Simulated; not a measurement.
# Na3F3O3V, r2SCAN: a self-consistent calculation at fixed positions

Program: an electronic-structure code (development build), plane waves with its own PAW datasets. The cell is a known structure type with other elements put in, then strained and with its atoms displaced. It was generated, and needn't be a real material.

## Input

Lengths are in Å, energies in eV and positions fractional. Keys for the starting density, mixing and convergence are left out.

```yaml
crystal:
  lattice:
    - [0.005335, -3.298466, 4.707665]
    - [2.647892, -1.740347, -4.688018]
    - [5.768485, 0.035656, 0.031522]
  atoms:
    - { symbol: Na, position: [0.186557, 0.413424, 0.338517], spin: 0.0 }
    - { symbol: F, position: [0.806053, 0.956973, 0.686257], spin: 0.0 }
    - { symbol: F, position: [0.38197, 0.194405, 0.739127], spin: 0.0 }
    - { symbol: F, position: [0.136174, 0.446191, 0.709786], spin: 0.0 }
    - { symbol: O, position: [0.237724, 0.11905, 0.175842], spin: 0.0 }
    - { symbol: O, position: [0.719183, 0.994206, 0.132531], spin: 0.0 }
    - { symbol: O, position: [0.84679, 0.545564, 0.162909], spin: 0.0 }
    - { symbol: V, position: [0.022756, 0.010587, 0.990948], spin: 2.0 }
    - { symbol: Na, position: [0.733813, 0.483928, 0.804299], spin: 0.0 }
    - { symbol: Na, position: [0.510382, 0.992235, 0.467927], spin: 0.0 }
kpoints:
  mp_grid: { grid: [4, 4, 4], shift: [0.5, 0.0, 0.0] }
magnetization:
  spin_polarized: true
scf:
  occupations: { method: methfessel_paxton, width: 0.0453 }
hamiltonian:
  pseudopotentials: { kind: paw }
  xc: r2scan
basis:
  ecutwfc: 500
```

## Result

- Free energy: -11524.9515 eV per cell, -1152.4951 eV per atom (its zero depends on the PAW datasets)
- Energy extrapolated to zero smearing: -11524.9515 eV per cell
- Valence electrons: 79
- k-points at the start of the run: 32
- Spin: collinear
- Total spin moment of the cell: about -1.0 μB

Electrons near each atom are the smooth valence density's integral over a sphere (radii in Å: Na 1.40, F 0.96, O 0.95, V 1.40). The spheres may overlap, only waves up to 11 Å⁻¹ are summed, and the values aren't ionic charges. The spin moments are the program's own, from other spheres that don't overlap.

| Atom | Electrons | Spin moment, μB |
|---|---|---|
| Na 1 | 8.32 | 0.00 |
| F 2 | 6.75 | 0.00 |
| F 3 | 6.75 | 0.00 |
| F 4 | 6.75 | -0.02 |
| O 5 | 5.67 | -0.04 |
| O 6 | 5.50 | -0.55 |
| O 7 | 5.49 | -0.54 |
| V 8 | 13.40 | 0.23 |
| Na 9 | 8.49 | 0.00 |
| Na 10 | 8.43 | 0.00 |

Long-wave Fourier components of the smooth valence density, as its integral over the cell times exp(-iG·r), in electrons:

| h k l | d, Å | Re | Im |
|---|---|---|---|
| 0 0 1 | 4.875 | 5.60 | 4.96 |
| 1 0 0 | 4.737 | 8.84 | 0.92 |
| 1 -1 0 | 4.704 | 9.01 | 1.80 |
| 0 1 1 | 4.589 | 7.29 | -3.32 |
| 0 1 0 | 4.137 | 9.76 | -13.1 |
| 1 0 1 | 4.072 | 7.93 | 4.67 |
| 1 -1 -1 | 4.063 | 10.3 | -14.9 |
| 1 0 -1 | 2.975 | 18.3 | 7.82 |
| 1 -1 1 | 2.962 | 18.3 | -7.62 |
| 0 1 2 | 2.878 | 21.6 | -1.91 |
| 2 -1 0 | 2.874 | 17.4 | 2.61 |
| 1 1 1 | 2.845 | 12.1 | -4.39 |
| 1 -2 -1 | 2.828 | 17.5 | -2.83 |
| 0 1 -1 | 2.552 | 1.35 | 3.39 |

This state isn't known to be the ground state.
